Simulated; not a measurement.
# Cu2Br2, r2SCAN50: a self-consistent calculation at fixed positions

Program: an electronic-structure code (development build), plane waves with its own PAW datasets. The cell is strained, with displaced atoms. It was generated, and needn't be a real material.

## Input

Lengths are in Å, energies in eV and positions fractional. Keys for the starting density, mixing and convergence are left out.

```yaml
crystal:
  lattice:
    - [-2.881585, 0.019615, 2.885476]
    - [2.842208, -0.083492, 2.846099]
    - [-0.103107, 5.700665, -0.063877]
  atoms:
    - { symbol: Cu, position: [0.027122, 0.058542, 0.002386] }
    - { symbol: Cu, position: [0.433429, 0.504111, 0.456359] }
    - { symbol: Br, position: [0.035047, 0.506382, 0.28219] }
    - { symbol: Br, position: [0.438431, 0.030072, 0.775828] }
kpoints:
  mp_grid: { grid: [3, 3, 2], shift: [0, 0, 0] }
magnetization:
  spin_polarized: false
scf:
  occupations: { method: fermi_dirac, width: 0.0183 }
hamiltonian:
  pseudopotentials: { kind: paw }
  xc: r2scan50
basis:
  ecutwfc: 500
```

## Result

The hybrid ran on the mesh above. Its free energy and density were then corrected to a 5×5×3 mesh, by adding the change that an r2SCAN run showed between the two meshes.

- Free energy: -18838.8466 eV per cell, -4709.7117 eV per atom (its zero depends on the PAW datasets)
- Valence electrons: 52
- k-points at the start of the run: 10
- Spin: not polarised

Electrons near each atom are the smooth valence density's integral over a sphere (radii in Å: Cu 1.40, Br 1.40). The spheres may overlap, only waves up to 11 Å⁻¹ are summed, and the values aren't ionic charges.

| Atom | Electrons |
|---|---|
| Cu 1 | 18.67 |
| Cu 2 | 18.90 |
| Br 3 | 6.79 |
| Br 4 | 6.36 |

Long-wave Fourier components of the smooth valence density, as the integral over the cell of the density times exp(-iG·r), in electrons:

| h k l | d, Å | Re | Im |
|---|---|---|---|
| 0 0 1 | 5.697 | 0.46 | -4.91 |
| 1 0 0 | 4.078 | 1.40 | -12.1 |
| 0 1 0 | 4.020 | -1.13 | -6.07 |
| 0 1 -1 | 3.350 | 29.5 | -16.7 |
| 1 0 1 | 3.331 | 26.1 | 0.54 |
| 1 0 -1 | 3.301 | 28.4 | 6.05 |
| 0 1 1 | 3.222 | 30.5 | 4.28 |
| 1 1 0 | 2.865 | 20.5 | -1.72 |
| 1 -1 0 | 2.860 | 22.3 | 8.08 |
| 0 0 2 | 2.848 | 21.7 | 8.97 |
| 1 -1 1 | 2.594 | 4.82 | -6.58 |
| 1 1 -1 | 2.583 | -2.56 | -8.65 |
| 1 1 1 | 2.537 | 1.85 | -15.8 |
| 1 -1 -1 | 2.520 | -1.33 | 0.02 |

This state isn't known to be the ground state.
